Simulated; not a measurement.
# Li2N2O6, PBE: a self-consistent calculation at fixed positions

Program: an electronic-structure code (development build), plane waves with its own PAW datasets. The cell is strained, with displaced atoms. It was generated, and needn't be a real material.

## Input

Lengths are in Å, energies in eV and positions fractional. Keys for the starting density, mixing and convergence are left out.

```yaml
crystal:
  lattice:
    - [1.906523, -4.299313, -0.08419]
    - [0.024253, 2.510451, -3.994925]
    - [5.854264, 0.046076, -0.005452]
  atoms:
    - { symbol: Li, position: [0.00959, 0.003613, 0.994867] }
    - { symbol: Li, position: [0.007794, 0.493316, 0.506683] }
    - { symbol: "N", position: [0.50266, 0.764195, 0.751071] }
    - { symbol: "N", position: [0.504922, 0.254508, 0.23717] }
    - { symbol: O, position: [0.994495, 0.763285, 0.760504] }
    - { symbol: O, position: [0.498233, 0.223808, 0.75173] }
    - { symbol: O, position: [0.026805, 0.278708, 0.746621] }
    - { symbol: O, position: [0.030885, 0.255404, 0.238403] }
    - { symbol: O, position: [0.491036, 0.754266, 0.25935] }
    - { symbol: O, position: [0.996326, 0.730866, 0.2473] }
kpoints:
  mp_grid: { grid: [5, 5, 4], shift: [0.5, 0.0, 0.5] }
magnetization:
  spin_polarized: false
scf:
  occupations: { method: fermi_dirac }
  lower_state_search: "off"
hamiltonian:
  pseudopotentials: { kind: paw }
  xc: pbe
basis:
  ecutwfc: 420
```

## Result

- Free energy: -4550.3460 eV per cell, -455.0346 eV per atom (its zero depends on the PAW datasets)
- Energy extrapolated to zero smearing: -4550.1480 eV per cell
- Valence electrons: 52
- k-points at the start of the run: 50
- Spin: not polarised

Electrons near each atom are the smooth valence density's integral over a sphere (radii in Å: Li 1.40, N 1.02, O 0.95). The spheres may overlap, only waves up to 11 Å⁻¹ are summed, and the values aren't ionic charges.

| Atom | Electrons |
|---|---|
| Li 1 | 4.97 |
| Li 2 | 4.83 |
| N 3 | 3.92 |
| N 4 | 3.92 |
| O 5 | 5.22 |
| O 6 | 5.21 |
| O 7 | 5.23 |
| O 8 | 5.21 |
| O 9 | 5.20 |
| O 10 | 5.20 |

Long-wave Fourier components of the smooth valence density, as its integral over the cell times exp(-iG·r), in electrons:

| h k l | d, Å | Re | Im |
|---|---|---|---|
| 0 0 1 | 5.210 | 0.83 | 0.21 |
| 0 1 0 | 4.042 | -0.06 | -0.06 |
| 1 0 1 | 3.995 | 0.24 | 0.14 |
| 1 -1 0 | 3.912 | -0.60 | 0.15 |
| 1 0 0 | 3.697 | 6.62 | -1.84 |
| 0 1 1 | 3.652 | 6.63 | 0.91 |
| 1 -1 1 | 3.583 | 6.63 | -1.40 |
| 0 1 -1 | 2.873 | 1.47 | -1.47 |
| 1 0 2 | 2.819 | 1.33 | 0.63 |
| 1 -1 -1 | 2.812 | 1.54 | -0.55 |
| 0 0 2 | 2.605 | -24.1 | -0.22 |
| 1 0 -1 | 2.521 | 0.71 | -0.18 |
| 0 1 2 | 2.481 | -1.75 | 0.23 |
| 1 -1 2 | 2.468 | 0.72 | 0.26 |

This state isn't known to be the ground state.
